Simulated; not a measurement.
# BaMn2O3, PBE +U: a self-consistent calculation at fixed positions

Program: an electronic-structure code (development build), plane waves with its own PAW datasets. The cell matches entry 2002227 of the Crystallography Open Database, at 0.966 times its volume per atom.

## Input

Lengths are in Å, energies in eV and positions fractional. Keys for the starting density, mixing and convergence are left out.

```yaml
crystal:
  lattice:
    - [-5.41999522, 2.16710851, 1.75543203]
    - [5.41999522, -2.16710851, 1.75543203]
    - [5.41999522, 2.16710851, -1.75543203]
  atoms:
    - { symbol: Ba, position: [0.5, 0.5, 0.0], spin: 0.0 }
    - { symbol: Mn, position: [0.5, 0.1883, 0.6883], spin: 4.5 }
    - { symbol: Mn, position: [0.5, 0.8117, 0.3117], spin: -4.5 }
    - { symbol: O, position: [0.0, 0.203, 0.203], spin: 0.0 }
    - { symbol: O, position: [0.0, 0.797, 0.797], spin: 0.0 }
    - { symbol: O, position: [0.5, 0.0, 0.5], spin: 0.0 }
kpoints:
  mp_grid: { grid: [7, 5, 5], shift: [0.5, 0.5, 0.0] }
magnetization:
  spin_polarized: true
scf:
  occupations: { method: fermi_dirac }
hamiltonian:
  pseudopotentials: { kind: paw }
  xc: pbe
  hubbard:
    projectors: all-electron-ortho-atomic
    sites: [{ species: Mn, l: d, u_eff: 3.64 }]
basis:
  ecutwfc: 420
```

## Result

- Free energy: -15450.9451 eV per cell, -2575.1575 eV per atom (its zero depends on the PAW datasets)
- Energy extrapolated to zero smearing: -15450.9449 eV per cell
- Valence electrons: 58
- k-points at the start of the run: 88
- Spin: collinear
- Total spin moment of the cell: about 0.0 μB

Electrons near each atom are the smooth valence density's integral over a sphere (radii in Å: Ba 1.40, Mn 1.40, O 0.95). The spheres may overlap, only waves up to 11 Å⁻¹ are summed, and the values aren't ionic charges. The spin moments are the program's own, from other spheres that don't overlap.

| Atom | Electrons | Spin moment, μB |
|---|---|---|
| Ba 1 | 7.44 | 0.00 |
| Mn 2 | 14.37 | 3.99 |
| Mn 3 | 14.37 | -3.99 |
| O 4 | 5.70 | -0.01 |
| O 5 | 5.70 | 0.01 |
| O 6 | 5.68 | 0.00 |

Long-wave Fourier components of the smooth valence density, as its integral over the cell times exp(-iG·r), in electrons:

| h k l | d, Å | Re | Im |
|---|---|---|---|
| 1 -1 -1 | 5.420 | -15.4 | 0.00 |
| 0 0 1 | 4.024 | -5.89 | 0.00 |
| 1 -1 0 | 4.024 | -5.89 | 0.00 |
| 0 1 0 | 3.340 | 11.9 | 0.00 |
| 1 0 -1 | 3.340 | 11.9 | 0.00 |
| 1 -1 -2 | 2.775 | 10.0 | 0.00 |
| 2 -2 -1 | 2.775 | 10.0 | 0.00 |
| 0 1 -1 | 2.728 | -18.1 | 0.00 |
| 1 0 0 | 2.728 | -18.1 | 0.00 |
| 2 -2 -2 | 2.710 | 10.7 | 0.00 |
| 1 -2 -1 | 2.518 | -21.5 | 0.00 |
| 2 -1 -2 | 2.518 | -21.5 | 0.00 |
| 0 1 1 | 2.437 | 0.54 | 0.00 |
| 1 0 -2 | 2.437 | 0.54 | 0.00 |

This state isn't known to be the ground state.
